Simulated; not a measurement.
# Se4Zn2O10, r2SCAN: a self-consistent calculation at fixed positions

Program: an electronic-structure code (development build), plane waves with its own PAW datasets. The cell is a known structure type with other elements put in, at an estimated volume. It was generated, and needn't be a real material.

## Input

Lengths are in Å, energies in eV and positions fractional. Keys for the starting density, mixing and convergence are left out.

```yaml
crystal:
  lattice:
    - [0.0, 4.892883, 0.0]
    - [6.222679, -2.446441, 0.0]
    - [3.00176, 0.0, -7.447211]
  atoms:
    - { symbol: Se, position: [0.2044, 0.2798, 0.17017] }
    - { symbol: Se, position: [0.9246, 0.7202, 0.32983] }
    - { symbol: Se, position: [0.7956, 0.7202, 0.82983] }
    - { symbol: Se, position: [0.0754, 0.2798, 0.67017] }
    - { symbol: Zn, position: [0.5, 0.0, 0.5] }
    - { symbol: Zn, position: [0.5, 0.0, 0.0] }
    - { symbol: O, position: [0.882, 0.0, 0.25] }
    - { symbol: O, position: [0.118, 0.0, 0.75] }
    - { symbol: O, position: [0.4009, 0.2512, 0.3407] }
    - { symbol: O, position: [0.1497, 0.7488, 0.1593] }
    - { symbol: O, position: [0.5991, 0.7488, 0.6593] }
    - { symbol: O, position: [0.8503, 0.2512, 0.8407] }
    - { symbol: O, position: [0.3987, 0.2524, 0.0126] }
    - { symbol: O, position: [0.1463, 0.7476, 0.4874] }
    - { symbol: O, position: [0.6013, 0.7476, 0.9874] }
    - { symbol: O, position: [0.8537, 0.2524, 0.5126] }
kpoints:
  mp_grid: { grid: [4, 3, 3], shift: [0.0, 0.0, 0.5] }
magnetization:
  spin_polarized: false
scf:
  occupations: { method: fermi_dirac, width: 0.0159 }
  lower_state_search: "off"
hamiltonian:
  pseudopotentials: { kind: paw }
  xc: r2scan
basis:
  ecutwfc: 500
```

## Result

- Free energy: -34239.0515 eV per cell, -2139.9407 eV per atom (its zero depends on the PAW datasets)
- Energy extrapolated to zero smearing: -34239.0515 eV per cell
- Valence electrons: 148
- k-points at the start of the run: 19
- Spin: not polarised

Electrons near each atom are the smooth valence density's integral over a sphere (radii in Å: Se 1.40, Zn 1.40, O 0.95). The spheres may overlap, only waves up to 11 Å⁻¹ are summed, and the values aren't ionic charges.

| Atom | Electrons |
|---|---|
| Se 1 | 16.51 |
| Se 2 | 16.51 |
| Se 3 | 16.51 |
| Se 4 | 16.51 |
| Zn 5 | 11.73 |
| Zn 6 | 11.73 |
| O 7 | 5.75 |
| O 8 | 5.75 |
| O 9 | 5.82 |
| O 10 | 5.82 |
| O 11 | 5.82 |
| O 12 | 5.82 |
| O 13 | 5.81 |
| O 14 | 5.81 |
| O 15 | 5.81 |
| O 16 | 5.81 |

Long-wave Fourier components of the smooth valence density, as its integral over the cell times exp(-iG·r), in electrons:

| h k l | d, Å | Re | Im |
|---|---|---|---|
| 0 1 0 | 5.771 | 21.1 | 0.00 |
| 1 -1 0 | 4.505 | 13.7 | 0.00 |
| 1 0 0 | 4.505 | 13.7 | 0.00 |
| 1 -1 -1 | 4.131 | 31.2 | 0.00 |
| 1 0 1 | 4.131 | -31.2 | 0.00 |
| 0 1 2 | 3.853 | -11.3 | 0.00 |
| 0 0 2 | 3.724 | -5.44 | 0.00 |
| 1 -1 1 | 3.627 | -3.20 | 0.00 |
| 1 0 -1 | 3.627 | 3.20 | 0.00 |
| 1 -2 -1 | 3.143 | -21.5 | 0.00 |
| 1 1 1 | 3.143 | 21.5 | 0.00 |
| 1 0 2 | 3.101 | -65.6 | 0.00 |
| 1 -1 -2 | 3.101 | -65.6 | 0.00 |
| 1 -2 0 | 3.025 | -40.7 | 0.00 |

This state isn't known to be the ground state.
